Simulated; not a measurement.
# SnTiPd, a composed functional: a self-consistent calculation at fixed positions

Program: an electronic-structure code (development build), plane waves with its own PAW datasets. The cell is a known structure type with other elements put in, then strained and with its atoms displaced. It was generated, and needn't be a real material.

## Input

Lengths are in Å, energies in eV and positions fractional. Keys for the starting density, mixing and convergence are left out.

```yaml
crystal:
  lattice:
    - [0.055784, 2.949048, 3.044163]
    - [3.11794, -0.000683, 3.100631]
    - [2.929654, 2.81723, 0.187602]
  atoms:
    - { symbol: Sn, position: [0.523634, 0.5119, 0.453657] }
    - { symbol: Ti, position: [0.051519, 0.9825, 0.948258] }
    - { symbol: Pd, position: [0.264595, 0.255265, 0.222372] }
kpoints:
  mp_grid: { grid: [5, 5, 6], shift: [0.0, 0.0, 0.0] }
magnetization:
  spin_polarized: false
scf:
  occupations: { method: tetrahedron }
  lower_state_search: "off"
hamiltonian:
  pseudopotentials: { kind: paw }
  xc: { exchange: { b88: 0.21, rpbe: 0.79 }, correlation: pbe }
basis:
  ecutwfc: 420
```

## Result

- Free energy: -15522.7188 eV per cell, -5174.2396 eV per atom (its zero depends on the PAW datasets)
- Valence electrons: 44
- k-points at the start of the run: 76
- Spin: not polarised

Electrons near each atom are the smooth valence density's integral over a sphere (radii in Å: Sn 1.40, Ti 1.40, Pd 1.40). The spheres may overlap, only waves up to 11 Å⁻¹ are summed, and the values aren't ionic charges.

| Atom | Electrons |
|---|---|
| Sn 1 | 12.73 |
| Ti 2 | 11.14 |
| Pd 3 | 17.98 |

Long-wave Fourier components of the smooth valence density, as the integral over the cell of the density times exp(-iG·r), in electrons:

| h k l | d, Å | Re | Im |
|---|---|---|---|
| 0 1 0 | 3.495 | -1.55 | -11.4 |
| 1 1 1 | 3.495 | -1.75 | 13.2 |
| 1 0 0 | 3.416 | -2.53 | -14.0 |
| 0 0 1 | 3.214 | 1.08 | -12.1 |
| 0 1 1 | 2.986 | 3.04 | 3.20 |
| 1 1 0 | 2.969 | 3.50 | -1.90 |
| 1 0 1 | 2.879 | 3.60 | 0.21 |
| 1 2 1 | 2.199 | 19.6 | 1.28 |
| 1 -1 0 | 2.124 | 18.3 | -3.07 |
| 2 1 1 | 2.118 | 18.6 | -1.89 |
| 1 1 2 | 2.025 | 16.6 | 5.55 |
| 1 0 -1 | 2.023 | 15.9 | -7.16 |
| 0 1 -1 | 2.019 | 16.9 | -4.43 |
| 0 2 1 | 1.853 | -1.53 | 8.00 |

This state isn't known to be the ground state.
